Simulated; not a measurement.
# C2Si4, a composed functional: a self-consistent calculation at fixed positions

Program: an electronic-structure code (development build), plane waves with its own PAW datasets. The cell is a known structure type with other elements put in, at an estimated volume. It was generated, and needn't be a real material.

## Input

Lengths are in Å, energies in eV and positions fractional. Keys for the starting density, mixing and convergence are left out.

```yaml
crystal:
  lattice:
    - [0.0, 3.451546, 0.0]
    - [3.451546, 0.0, 0.0]
    - [1.725773, 1.725773, -5.974667]
  atoms:
    - { symbol: C, position: [0.0, 0.0, 0.0] }
    - { symbol: C, position: [0.75, 0.25, 0.5] }
    - { symbol: Si, position: [0.417, 0.417, 0.166] }
    - { symbol: Si, position: [0.167, 0.667, 0.666] }
    - { symbol: Si, position: [0.333, 0.833, 0.334] }
    - { symbol: Si, position: [0.583, 0.583, 0.834] }
kpoints:
  mp_grid: { grid: [5, 5, 3], shift: [0.5, 0.5, 0.5] }
magnetization:
  spin_polarized: false
scf:
  occupations: { method: fermi_dirac }
  lower_state_search: "off"
hamiltonian:
  pseudopotentials: { kind: paw }
  xc: { exchange: slater, correlation: lda }
basis:
  ecutwfc: 420
```

## Result

- Free energy: -2905.2084 eV per cell, -484.2014 eV per atom (its zero depends on the PAW datasets)
- Energy extrapolated to zero smearing: -2905.1492 eV per cell
- Valence electrons: 24
- k-points at the start of the run: 24
- Spin: not polarised

Electrons near each atom are the smooth valence density's integral over a sphere (radii in Å: C 1.06, Si 1.40). The spheres may overlap, only waves up to 11 Å⁻¹ are summed, and the values aren't ionic charges.

| Atom | Electrons |
|---|---|
| C 1 | 3.27 |
| C 2 | 3.27 |
| Si 3 | 4.36 |
| Si 4 | 4.36 |
| Si 5 | 4.36 |
| Si 6 | 4.36 |

Long-wave Fourier components of the smooth valence density, as its integral over the cell times exp(-iG·r), in electrons:

| h k l | d, Å | Re | Im |
|---|---|---|---|
| 0 1 0 | 3.316 | -0.02 | 0.02 |
| 0 1 1 | 3.316 | -0.02 | -0.02 |
| 1 0 0 | 3.316 | -0.02 | -0.02 |
| 1 0 1 | 3.316 | -0.02 | 0.02 |
| 0 0 2 | 2.987 | 2.39 | 0.00 |
| 0 1 2 | 2.608 | 1.94 | -1.94 |
| 0 1 -1 | 2.608 | 1.95 | 1.95 |
| 1 0 2 | 2.608 | 1.94 | 1.94 |
| 1 0 -1 | 2.608 | 1.95 | -1.95 |
| 1 1 0 | 2.259 | 3.66 | 0.00 |
| 1 1 2 | 2.259 | 3.66 | 0.00 |
| 1 -1 1 | 2.259 | 3.67 | 0.00 |
| 1 -1 -1 | 2.259 | 3.67 | 0.00 |
| 0 1 3 | 1.965 | 1.01 | 1.01 |

This state isn't known to be the ground state.
